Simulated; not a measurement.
# Ge2Ru2Ho, r2SCAN +U: a self-consistent calculation at fixed positions

Program: an electronic-structure code (development build), plane waves with its own PAW datasets. The cell is a known structure type with other elements put in, then strained and with its atoms displaced. It was generated, and needn't be a real material.

## Input

Lengths are in Å, energies in eV and positions fractional. Keys for the starting density, mixing and convergence are left out.

```yaml
crystal:
  lattice:
    - [0.012119, 4.274842, 0.022708]
    - [4.21022, 0.012119, 0.000641]
    - [2.110425, 2.117107, -4.972608]
  atoms:
    - { symbol: Ge, position: [0.397879, 0.360492, 0.229564], spin: 0.0 }
    - { symbol: Ge, position: [0.6225, 0.619902, 0.765254], spin: 0.0 }
    - { symbol: Ru, position: [0.720144, 0.248823, 0.49895], spin: 2.0 }
    - { symbol: Ru, position: [0.256868, 0.717259, 0.511857], spin: 2.0 }
    - { symbol: Ho, position: [0.020849, 0.994011, 0.004858], spin: 4.0 }
kpoints:
  mp_grid: { grid: [5, 5, 4], shift: [0.5, 0.5, 0.5] }
magnetization:
  spin_polarized: true
scf:
  occupations: { method: fermi_dirac }
hamiltonian:
  pseudopotentials: { kind: paw }
  xc: r2scan
  hubbard:
    projectors: all-electron-ortho-atomic
    sites:
      - { species: Ho, l: f, u_eff: 2.99 }
      - { species: Ru, l: d, u_eff: 2.46 }
basis:
  ecutwfc: 500
```

## Result

- Free energy: -31717.3653 eV per cell, -6343.4731 eV per atom (its zero depends on the PAW datasets)
- Energy extrapolated to zero smearing: -31717.3244 eV per cell
- Valence electrons: 81
- k-points at the start of the run: 50
- Spin: collinear
- Total spin moment of the cell: about 4.7 μB

Electrons near each atom are the smooth valence density's integral over a sphere (radii in Å: Ge 1.40, Ru 1.40, Ho 1.40). The spheres may overlap, only waves up to 11 Å⁻¹ are summed, and the values aren't ionic charges. The spin moments are the program's own, from other spheres that don't overlap.

| Atom | Electrons | Spin moment, μB |
|---|---|---|
| Ge 1 | 13.45 | -0.02 |
| Ge 2 | 13.47 | -0.02 |
| Ru 3 | 15.34 | 0.27 |
| Ru 4 | 15.33 | 0.24 |
| Ho 5 | 18.64 | 4.06 |

Long-wave Fourier components of the smooth valence density, as the integral over the cell of the density times exp(-iG·r), in electrons:

| h k l | d, Å | Re | Im |
|---|---|---|---|
| 0 0 1 | 4.984 | -6.61 | 0.42 |
| 1 0 0 | 3.944 | -4.02 | -1.19 |
| 1 0 1 | 3.914 | 3.02 | -1.61 |
| 0 1 0 | 3.879 | -1.86 | -0.60 |
| 0 1 1 | 3.878 | -0.64 | -1.16 |
| 1 1 1 | 3.008 | 13.4 | -4.23 |
| 1 -1 0 | 2.991 | 13.3 | -4.02 |
| 1 0 -1 | 2.637 | 23.3 | -1.88 |
| 1 0 2 | 2.610 | 19.1 | -2.64 |
| 0 1 -1 | 2.609 | 25.7 | 1.67 |
| 0 1 2 | 2.608 | 20.6 | 0.55 |
| 1 1 0 | 2.584 | 29.1 | 1.86 |
| 1 -1 -1 | 2.573 | 31.9 | -2.18 |
| 1 1 2 | 2.567 | 31.0 | 0.10 |

This state isn't known to be the ground state. An open f shell has many self-consistent states, and a run often ends in a higher one.
